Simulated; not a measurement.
# CoMg, r2SCAN: a self-consistent calculation at fixed positions

Program: an electronic-structure code (development build), plane waves with its own PAW datasets. The cell is a known structure type with other elements put in, then strained and with its atoms displaced. It was generated, and needn't be a real material.

## Input

Lengths are in Å, energies in eV and positions fractional. Keys for the starting density, mixing and convergence are left out.

```yaml
crystal:
  lattice:
    - [2.920563, 0.019263, 0.059966]
    - [0.019263, 3.081046, -0.048496]
    - [0.059966, -0.048496, 3.159252]
  atoms:
    - { symbol: Co, position: [0.516947, 0.50347, 0.474751] }
    - { symbol: Mg, position: [0.995803, 0.00985, 0.997967] }
kpoints:
  mp_grid: { grid: [6, 6, 6], shift: [0.0, 0.5, 0.5] }
magnetization:
  spin_polarized: false
scf:
  occupations: { method: fermi_dirac }
  lower_state_search: "off"
hamiltonian:
  pseudopotentials: { kind: paw }
  xc: r2scan
basis:
  ecutwfc: 500
```

## Result

- Free energy: -7057.0203 eV per cell, -3528.5102 eV per atom (its zero depends on the PAW datasets)
- Energy extrapolated to zero smearing: -7056.9735 eV per cell
- Valence electrons: 27
- k-points at the start of the run: 108
- Spin: not polarised

Electrons near each atom are the smooth valence density's integral over a sphere (radii in Å: Co 1.39, Mg 1.40). The spheres may overlap, only waves up to 11 Å⁻¹ are summed, and the values aren't ionic charges.

| Atom | Electrons |
|---|---|
| Co 1 | 16.54 |
| Mg 2 | 9.36 |

Long-wave Fourier components of the smooth valence density, as its integral over the cell times exp(-iG·r), in electrons:

| h k l | d, Å | Re | Im |
|---|---|---|---|
| 0 0 1 | 3.156 | -5.50 | -1.97 |
| 0 1 0 | 3.080 | -5.60 | -0.17 |
| 1 0 0 | 2.919 | -5.31 | 1.52 |
| 0 1 -1 | 2.240 | 16.4 | -2.34 |
| 1 0 1 | 2.187 | 16.3 | 0.78 |
| 0 1 1 | 2.170 | 16.1 | 1.10 |
| 1 1 0 | 2.133 | 16.0 | -1.50 |
| 1 -1 0 | 2.104 | 15.8 | -0.33 |
| 1 0 -1 | 2.102 | 15.5 | -2.53 |
| 1 -1 1 | 1.793 | -3.34 | -0.10 |
| 1 1 1 | 1.773 | -3.28 | -0.38 |
| 1 1 -1 | 1.761 | -2.91 | 2.16 |
| 1 -1 -1 | 1.712 | -2.88 | 2.38 |
| 0 0 2 | 1.578 | 12.0 | 2.49 |

This state isn't known to be the ground state.
